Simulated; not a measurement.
# H2Si2Ga2Ca2Pr2Be4, r2SCAN: a self-consistent calculation at fixed positions

Program: an electronic-structure code (development build), plane waves with its own PAW datasets. The cell is a stack of two films. It was generated, and needn't be a real material.

## Input

Lengths are in Å, energies in eV and positions fractional. Keys for the starting density, mixing and convergence are left out.

```yaml
crystal:
  lattice:
    - [3.97061, -0.076999, -0.017214]
    - [-1.092241, 3.670967, -0.012871]
    - [-0.069289, -0.074767, 15.5041]
  atoms:
    - { symbol: H, position: [0.249964, 0.551172, 0.137882] }
    - { symbol: H, position: [0.210354, 0.570239, 0.413183] }
    - { symbol: Si, position: [0.862187, 0.849769, 0.276137] }
    - { symbol: Si, position: [0.887461, 0.887455, 0.571336] }
    - { symbol: Ga, position: [0.160682, 0.509157, 0.017103] }
    - { symbol: Ga, position: [0.180273, 0.500424, 0.311976] }
    - { symbol: Ca, position: [0.604691, 0.189375, 0.136845] }
    - { symbol: Ca, position: [0.508027, 0.212029, 0.434263] }
    - { symbol: Pr, position: [0.12456, 0.163508, 0.742221] }
    - { symbol: Pr, position: [0.684281, 0.664088, 0.917453] }
    - { symbol: Be, position: [0.126472, 0.694128, 0.65638] }
    - { symbol: Be, position: [0.775174, 0.169555, 0.82842] }
    - { symbol: Be, position: [0.699105, 0.131426, 0.653774] }
    - { symbol: Be, position: [0.234799, 0.685257, 0.839932] }
kpoints:
  mp_grid: { grid: [5, 5, 2], shift: [0.5, 0.0, 0.5] }
magnetization:
  spin_polarized: false
scf:
  occupations: { method: fermi_dirac }
  lower_state_search: standard
hamiltonian:
  pseudopotentials: { kind: paw }
  xc: r2scan
basis:
  ecutwfc: 500
```

## Result

- Free energy: -26791.4624 eV per cell, -1913.6759 eV per atom (its zero depends on the PAW datasets)
- Energy extrapolated to zero smearing: -26791.2063 eV per cell
- Valence electrons: 90
- k-points at the start of the run: 25
- Spin: not polarised

Electrons near each atom are the smooth valence density's integral over a sphere (radii in Å: H 0.66, Si 1.40, Ga 1.40, Ca 1.40, Pr 1.40, Be 1.31). The spheres may overlap, only waves up to 11 Å⁻¹ are summed, and the values aren't ionic charges.

| Atom | Electrons |
|---|---|
| H 1 | 0.65 |
| H 2 | 0.73 |
| Si 3 | 3.50 |
| Si 4 | 3.61 |
| Ga 5 | 12.28 |
| Ga 6 | 12.54 |
| Ca 7 | 8.47 |
| Ca 8 | 8.49 |
| Pr 9 | 11.25 |
| Pr 10 | 10.97 |
| Be 11 | 2.54 |
| Be 12 | 3.11 |
| Be 13 | 2.63 |
| Be 14 | 2.57 |

Long-wave Fourier components of the smooth valence density, as its integral over the cell times exp(-iG·r), in electrons:

| h k l | d, Å | Re | Im |
|---|---|---|---|
| 0 0 1 | 15.503 | 11.1 | -2.56 |
| 0 0 2 | 7.752 | -1.33 | 10.5 |
| 0 0 3 | 5.168 | 13.3 | -6.39 |
| 0 0 4 | 3.876 | 3.67 | -0.20 |
| 1 0 0 | 3.784 | 3.85 | -10.6 |
| 1 0 -1 | 3.685 | 6.64 | -3.71 |
| 1 0 1 | 3.666 | -2.95 | 7.51 |
| 0 1 0 | 3.649 | -14.7 | -8.20 |
| 0 1 -1 | 3.560 | -7.90 | -4.18 |
| 0 1 1 | 3.544 | -13.3 | 16.9 |
| 1 0 -2 | 3.415 | -10.8 | 5.85 |
| 1 0 2 | 3.385 | -4.79 | 3.37 |
| 0 1 -2 | 3.314 | -1.40 | 15.0 |
| 0 1 2 | 3.289 | -13.3 | -4.64 |

This state isn't known to be the ground state.
